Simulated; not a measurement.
# O8W2Cu2, PBE with spin-orbit coupling: a self-consistent calculation at fixed positions

Program: an electronic-structure code (development build), plane waves with its own PAW datasets. The cell is a known structure type with other elements put in, at an estimated volume. It was generated, and needn't be a real material.

## Input

Lengths are in Å, energies in eV and positions fractional. Keys for the starting density, mixing and convergence are left out.

```yaml
crystal:
  lattice:
    - [4.797343, 0.0, 0.0]
    - [0.0, 5.842633, 0.0]
    - [0.0, 0.0, 5.086737]
  atoms:
    - { symbol: O, position: [0.254, 0.3757, 0.3939] }
    - { symbol: O, position: [0.746, 0.3757, 0.1061] }
    - { symbol: O, position: [0.746, 0.6243, 0.6061] }
    - { symbol: O, position: [0.254, 0.6243, 0.8939] }
    - { symbol: W, position: [0.0, 0.1773, 0.25] }
    - { symbol: W, position: [0.0, 0.8227, 0.75] }
    - { symbol: O, position: [0.2176, 0.108, 0.9321] }
    - { symbol: O, position: [0.7824, 0.108, 0.5679] }
    - { symbol: O, position: [0.7824, 0.892, 0.0679] }
    - { symbol: O, position: [0.2176, 0.892, 0.4321] }
    - { symbol: Cu, position: [0.5, 0.6712, 0.25] }
    - { symbol: Cu, position: [0.5, 0.3288, 0.75] }
kpoints:
  mp_grid: { grid: [4, 3, 4], shift: [0.0, 0.0, 0.5] }
magnetization:
  noncollinear: true
  spin_orbit: true
scf:
  occupations: { method: methfessel_paxton, width: 0.2588 }
hamiltonian:
  pseudopotentials: { kind: paw_fr }
  xc: pbe
basis:
  ecutwfc: 420
```

## Result

- Free energy: -38607.8854 eV per cell, -3217.3238 eV per atom (its zero depends on the PAW datasets)
- Energy extrapolated to zero smearing: -38607.8814 eV per cell
- Valence electrons: 114
- k-points at the start of the run: 16
- Spin: spinor wavefunctions, with every site's spin moment under 0.01 μB

Electrons near each atom are the smooth valence density's integral over a sphere (radii in Å: O 0.95, W 1.40, Cu 1.40). The spheres may overlap, only waves up to 11 Å⁻¹ are summed, and the values aren't ionic charges.

| Atom | Electrons |
|---|---|
| O 1 | 5.69 |
| O 2 | 5.69 |
| O 3 | 5.69 |
| O 4 | 5.69 |
| W 5 | 13.20 |
| W 6 | 13.20 |
| O 7 | 5.70 |
| O 8 | 5.70 |
| O 9 | 5.70 |
| O 10 | 5.70 |
| Cu 11 | 18.31 |
| Cu 12 | 18.31 |

Long-wave Fourier components of the smooth valence density, as its integral over the cell times exp(-iG·r), in electrons:

| h k l | d, Å | Re | Im |
|---|---|---|---|
| 0 1 0 | 5.843 | -5.02 | 0.00 |
| 1 0 0 | 4.797 | -9.13 | 0.00 |
| 0 1 1 | 3.837 | 8.31 | 0.00 |
| 0 1 -1 | 3.837 | -8.31 | 0.00 |
| 1 1 0 | 3.708 | 25.8 | 0.00 |
| 1 -1 0 | 3.708 | 25.8 | 0.00 |
| 1 1 1 | 2.996 | -37.0 | 0.00 |
| 1 1 -1 | 2.996 | 36.8 | 0.00 |
| 1 -1 1 | 2.996 | 37.0 | 0.00 |
| 1 -1 -1 | 2.996 | -36.8 | 0.00 |
| 0 2 0 | 2.921 | -20.3 | 0.00 |
| 0 0 2 | 2.543 | -24.2 | 0.00 |
| 0 2 1 | 2.533 | -15.4 | 0.00 |
| 0 2 -1 | 2.533 | 15.4 | 0.00 |

A later search on this cell and these settings reached a state 12 meV per atom lower, so the state above isn't the ground state.
